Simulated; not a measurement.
# Rh6ZrPb, a composed functional: a self-consistent calculation at fixed positions

Program: an electronic-structure code (development build), plane waves with its own PAW datasets. The cell is a crystal's, with a point defect. It was generated, and needn't be a real material.

## Input

Lengths are in Å, energies in eV and positions fractional. Keys for the starting density, mixing and convergence are left out.

```yaml
crystal:
  lattice:
    - [4.015404, 0.002085, -4.018474]
    - [0.010275, 3.925586, 0.008189]
    - [3.96804, 0.018464, 3.97111]
  atoms:
    - { symbol: Rh, position: [0.266486, 0.524148, 0.772812] }
    - { symbol: Rh, position: [0.702538, 0.471665, 0.264168] }
    - { symbol: Rh, position: [0.99034, 0.009011, 0.461353] }
    - { symbol: Rh, position: [0.513183, 0.025086, 0.016334] }
    - { symbol: Rh, position: [0.262143, 0.478844, 0.218009] }
    - { symbol: Rh, position: [0.760771, 0.530477, 0.763366] }
    - { symbol: Zr, position: [0.947086, 0.987116, 0.001796] }
    - { symbol: Pb, position: [0.505485, 0.009156, 0.521579] }
kpoints:
  mp_grid: { grid: [3, 5, 3], shift: [0.0, 0.5, 0.0] }
magnetization:
  spin_polarized: false
scf:
  occupations: { method: fermi_dirac }
  lower_state_search: "off"
hamiltonian:
  pseudopotentials: { kind: paw }
  xc: { exchange: r2scan, correlation: pbe }
basis:
  ecutwfc: 500
```

## Result

- Free energy: -54603.5645 eV per cell, -6825.4456 eV per atom (its zero depends on the PAW datasets)
- Energy extrapolated to zero smearing: -54603.4537 eV per cell
- Valence electrons: 128
- k-points at the start of the run: 23
- Spin: not polarised

Electrons near each atom are the smooth valence density's integral over a sphere (radii in Å: Rh 1.40, Zr 1.40, Pb 1.40). The spheres may overlap, only waves up to 11 Å⁻¹ are summed, and the values aren't ionic charges.

| Atom | Electrons |
|---|---|
| Rh 1 | 16.34 |
| Rh 2 | 16.59 |
| Rh 3 | 16.29 |
| Rh 4 | 16.61 |
| Rh 5 | 16.42 |
| Rh 6 | 16.49 |
| Zr 7 | 10.35 |
| Pb 8 | 12.34 |

Long-wave Fourier components of the smooth valence density, as its integral over the cell times exp(-iG·r), in electrons:

| h k l | d, Å | Re | Im |
|---|---|---|---|
| 1 0 0 | 5.681 | -8.33 | 5.09 |
| 0 0 1 | 5.614 | 3.59 | -3.47 |
| 1 0 -1 | 3.995 | -8.49 | -3.02 |
| 1 0 1 | 3.991 | -8.79 | -0.76 |
| 0 1 0 | 3.925 | -8.18 | -2.24 |
| 1 1 0 | 3.231 | 2.66 | 7.37 |
| 1 -1 0 | 3.228 | 2.64 | 1.82 |
| 0 1 1 | 3.227 | -12.9 | -2.85 |
| 0 1 -1 | 3.207 | 2.39 | 3.11 |
| 2 0 0 | 2.840 | -7.12 | 1.80 |
| 0 0 2 | 2.807 | -7.95 | 3.12 |
| 1 1 1 | 2.806 | -6.93 | 0.74 |
| 1 -1 -1 | 2.806 | -7.22 | 8.02 |
| 1 1 -1 | 2.794 | -9.30 | 13.9 |

This state isn't known to be the ground state.
